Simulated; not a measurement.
# Cd6Cs2LiTb, PBE: a self-consistent calculation at fixed positions

Program: an electronic-structure code (development build), plane waves with its own PAW datasets. The cell is a known structure type with other elements put in, at an estimated volume. It was generated, and needn't be a real material.

## Input

Lengths are in Å, energies in eV and positions fractional. Keys for the starting density, mixing and convergence are left out.

```yaml
crystal:
  lattice:
    - [0.0, 5.27167766, 5.27167766]
    - [5.27167766, 0.0, 5.27167766]
    - [5.27167766, 5.27167766, 0.0]
  atoms:
    - { symbol: Cd, position: [0.75, 0.25, 0.25] }
    - { symbol: Cd, position: [0.25, 0.75, 0.25] }
    - { symbol: Cd, position: [0.25, 0.75, 0.75] }
    - { symbol: Cd, position: [0.75, 0.25, 0.75] }
    - { symbol: Cd, position: [0.25, 0.25, 0.75] }
    - { symbol: Cd, position: [0.75, 0.75, 0.25] }
    - { symbol: Cs, position: [0.25, 0.25, 0.25] }
    - { symbol: Cs, position: [0.75, 0.75, 0.75] }
    - { symbol: Li, position: [0.5, 0.5, 0.5] }
    - { symbol: Tb, position: [0.0, 0.0, 0.0] }
kpoints:
  mp_grid: { grid: [3, 3, 3], shift: [0.0, 0.0, 0.0] }
magnetization:
  spin_polarized: true
scf:
  occupations: { method: fermi_dirac }
hamiltonian:
  pseudopotentials: { kind: paw }
  xc: pbe
basis:
  ecutwfc: 420
```

## Result

- Free energy: -71012.1046 eV per cell, -7101.2105 eV per atom (its zero depends on the PAW datasets)
- Energy extrapolated to zero smearing: -71011.8742 eV per cell
- Valence electrons: 160
- k-points at the start of the run: 14 (the crystal's symmetry wasn't imposed)
- Spin: collinear
- Total spin moment of the cell: about 8.5 μB

Electrons near each atom are the smooth valence density's integral over a sphere (radii in Å: Cd 1.40, Cs 1.40, Li 1.40, Tb 1.40). The spheres may overlap, only waves up to 11 Å⁻¹ are summed, and the values aren't ionic charges. The spin moments are the program's own, from other spheres that don't overlap.

| Atom | Electrons | Spin moment, μB |
|---|---|---|
| Cd 1 | 18.80 | 0.05 |
| Cd 2 | 18.80 | 0.05 |
| Cd 3 | 18.80 | 0.05 |
| Cd 4 | 18.80 | 0.05 |
| Cd 5 | 18.80 | 0.05 |
| Cd 6 | 18.80 | 0.05 |
| Cs 7 | 6.71 | 0.06 |
| Cs 8 | 6.71 | 0.06 |
| Li 9 | 2.92 | 0.05 |
| Tb 10 | 17.29 | 6.16 |

Long-wave Fourier components of the smooth valence density, as its integral over the cell times exp(-iG·r), in electrons:

| h k l | d, Å | Re | Im |
|---|---|---|---|
| 0 1 0 | 6.087 | 13.9 | 0.00 |
| 1 0 0 | 6.087 | 13.9 | 0.00 |
| 1 1 1 | 6.087 | 13.9 | 0.00 |
| 0 0 1 | 6.087 | 13.9 | 0.00 |
| 0 1 1 | 5.272 | 40.7 | 0.00 |
| 1 0 1 | 5.272 | 40.7 | 0.00 |
| 1 1 0 | 5.272 | 40.7 | 0.00 |
| 1 -1 0 | 3.728 | -6.49 | 0.00 |
| 1 2 1 | 3.728 | -6.49 | 0.00 |
| 2 1 1 | 3.728 | -6.49 | 0.00 |
| 0 1 -1 | 3.728 | -6.49 | 0.00 |
| 1 0 -1 | 3.728 | -6.49 | 0.00 |
| 1 1 2 | 3.728 | -6.49 | 0.00 |
| 1 -1 1 | 3.179 | 10.1 | 0.00 |

This state isn't known to be the ground state. An open f shell has many self-consistent states, and a run often ends in a higher one.
